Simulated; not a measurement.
# Co8Ta4Ga4, RPBE: a self-consistent calculation at fixed positions

Program: an electronic-structure code (development build), plane waves with its own PAW datasets. The cell is a slab in vacuum. It was generated, and needn't be a real material.

## Input

Lengths are in Å, energies in eV and positions fractional. Keys for the starting density, mixing and convergence are left out.

```yaml
crystal:
  lattice:
    - [4.027891, 0.0, 0.0]
    - [2.030502, 3.507259, 0.0]
    - [0.0, 0.0, 29.70384717]
  atoms:
    - { symbol: Co, position: [0.366327, 0.363852, 0.31104539] }
    - { symbol: Co, position: [0.710226, 0.745481, 0.42519623] }
    - { symbol: Co, position: [0.078709, 0.050637, 0.5406777] }
    - { symbol: Co, position: [0.410817, 0.431062, 0.6568852] }
    - { symbol: Co, position: [0.074575, 0.011882, 0.37303215] }
    - { symbol: Co, position: [0.400379, 0.412045, 0.48022194] }
    - { symbol: Co, position: [0.758159, 0.731909, 0.59817209] }
    - { symbol: Co, position: [0.126642, 0.05648, 0.71384178] }
    - { symbol: Ta, position: [0.715235, 0.72191, 0.346712] }
    - { symbol: Ta, position: [0.082483, 0.049072, 0.45888512] }
    - { symbol: Ta, position: [0.40383, 0.426086, 0.57236545] }
    - { symbol: Ta, position: [0.75468, 0.767603, 0.68414216] }
    - { symbol: Ga, position: [0.049768, 0.050183, 0.28615822] }
    - { symbol: Ga, position: [0.381051, 0.386551, 0.39931587] }
    - { symbol: Ga, position: [0.74984, 0.728679, 0.5125351] }
    - { symbol: Ga, position: [0.110505, 0.083567, 0.62699648] }
kpoints:
  mp_grid: { grid: [5, 5, 1], shift: [0.0, 0.0, 0.0] }
magnetization:
  spin_polarized: false
scf:
  occupations: { method: fermi_dirac }
  lower_state_search: "off"
hamiltonian:
  pseudopotentials: { kind: paw }
  xc: rpbe
efield:
  axis: 3
  dipole_correction: true
basis:
  ecutwfc: 420
```

## Result

- Free energy: -95980.0640 eV per cell, -5998.7540 eV per atom (its zero depends on the PAW datasets)
- Energy extrapolated to zero smearing: -95979.8065 eV per cell
- Valence electrons: 240
- k-points at the start of the run: 13
- Spin: not polarised

Electrons near each atom are the smooth valence density's integral over a sphere (radii in Å: Co 1.39, Ta 1.40, Ga 1.40). The spheres may overlap, only waves up to 11 Å⁻¹ are summed, and the values aren't ionic charges.

| Atom | Electrons |
|---|---|
| Co 1 | 16.97 |
| Co 2 | 17.44 |
| Co 3 | 17.32 |
| Co 4 | 17.24 |
| Co 5 | 17.42 |
| Co 6 | 17.39 |
| Co 7 | 17.37 |
| Co 8 | 16.67 |
| Ta 9 | 11.55 |
| Ta 10 | 11.67 |
| Ta 11 | 11.59 |
| Ta 12 | 11.43 |
| Ga 13 | 12.08 |
| Ga 14 | 12.80 |
| Ga 15 | 12.68 |
| Ga 16 | 12.70 |

Long-wave Fourier components of the smooth valence density, as the integral over the cell of the density times exp(-iG·r), in electrons:

| h k l | d, Å | Re | Im |
|---|---|---|---|
| 0 0 1 | 29.704 | -165 | 0.71 |
| 0 0 2 | 14.852 | 22.6 | 1.07 |
| 0 0 3 | 9.901 | 49.3 | -3.53 |
| 0 0 4 | 7.426 | -21.4 | 3.54 |
| 0 0 5 | 5.941 | -21.0 | -1.59 |
| 0 0 6 | 4.951 | 14.0 | 0.06 |
| 0 0 7 | 4.243 | 13.3 | 1.28 |
| 0 0 8 | 3.713 | -9.66 | -3.80 |
| 0 1 0 | 3.507 | 13.3 | -1.08 |
| 1 1 0 | 3.500 | 7.60 | -3.62 |
| 1 0 0 | 3.486 | 7.69 | -20.0 |
| 0 1 1 | 3.483 | -9.02 | -2.80 |
| 0 1 -1 | 3.483 | 3.34 | -8.50 |
| 1 1 1 | 3.476 | 10.9 | -3.48 |

This state isn't known to be the ground state. Spin polarisation was switched off, and a magnetic state may lie much lower.
